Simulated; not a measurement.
# CoLaGe3, a composed functional: a self-consistent calculation at fixed positions

Program: an electronic-structure code (development build), plane waves with its own PAW datasets. The cell is a known structure type with other elements put in, at an estimated volume. It was generated, and needn't be a real material.

## Input

Lengths are in Å, energies in eV and positions fractional. Keys for the starting density, mixing and convergence are left out.

```yaml
crystal:
  lattice:
    - [0.0, 4.396514, 0.0]
    - [4.396514, 0.0, 0.0]
    - [2.198257, 2.198257, -5.002877]
  atoms:
    - { symbol: Co, position: [0.0, 0.0, 0.0] }
    - { symbol: La, position: [0.3344, 0.3344, 0.3312] }
    - { symbol: Ge, position: [0.7707, 0.7707, 0.4586] }
    - { symbol: Ge, position: [0.5985, 0.0985, 0.803] }
    - { symbol: Ge, position: [0.0985, 0.5985, 0.803] }
kpoints:
  mp_grid: { grid: [3, 3, 2], shift: [0, 0, 0] }
magnetization:
  spin_polarized: false
scf:
  occupations: { method: fermi_dirac }
hamiltonian:
  pseudopotentials: { kind: paw }
  xc: { preset: r2scan0, exx: 0.16 }
basis:
  ecutwfc: 500
```

## Result

The hybrid ran on the mesh above. Its free energy and density were then corrected to a 5×5×4 mesh, by adding the change that an r2SCAN run showed between the two meshes.

- Free energy: -24303.4915 eV per cell, -4860.6983 eV per atom (its zero depends on the PAW datasets)
- Valence electrons: 70
- k-points at the start of the run: 8
- Spin: not polarised

Electrons near each atom are the smooth valence density's integral over a sphere (radii in Å: Co 1.39, La 1.40, Ge 1.40). The spheres may overlap, only waves up to 11 Å⁻¹ are summed, and the values aren't ionic charges.

| Atom | Electrons |
|---|---|
| Co 1 | 16.94 |
| La 2 | 8.21 |
| Ge 3 | 13.01 |
| Ge 4 | 12.97 |
| Ge 5 | 12.97 |

Long-wave Fourier components of the smooth valence density, as its integral over the cell times exp(-iG·r), in electrons:

| h k l | d, Å | Re | Im |
|---|---|---|---|
| 0 0 1 | 5.003 | 7.89 | 13.2 |
| 0 1 0 | 4.025 | 12.9 | 5.93 |
| 0 1 1 | 4.025 | 12.9 | -5.92 |
| 1 0 0 | 4.025 | 12.9 | 5.93 |
| 1 0 1 | 4.025 | 12.9 | -5.92 |
| 1 1 1 | 3.109 | 7.18 | 0.00 |
| 1 -1 0 | 3.109 | 7.18 | 0.00 |
| 0 1 2 | 2.657 | 11.5 | 8.37 |
| 0 1 -1 | 2.657 | 11.5 | -8.38 |
| 1 0 2 | 2.657 | 11.5 | 8.37 |
| 1 0 -1 | 2.657 | 11.5 | -8.38 |
| 1 1 0 | 2.640 | -4.19 | 21.8 |
| 1 1 2 | 2.640 | -4.19 | -21.8 |
| 1 -1 1 | 2.640 | -4.19 | -21.8 |

This state isn't known to be the ground state.
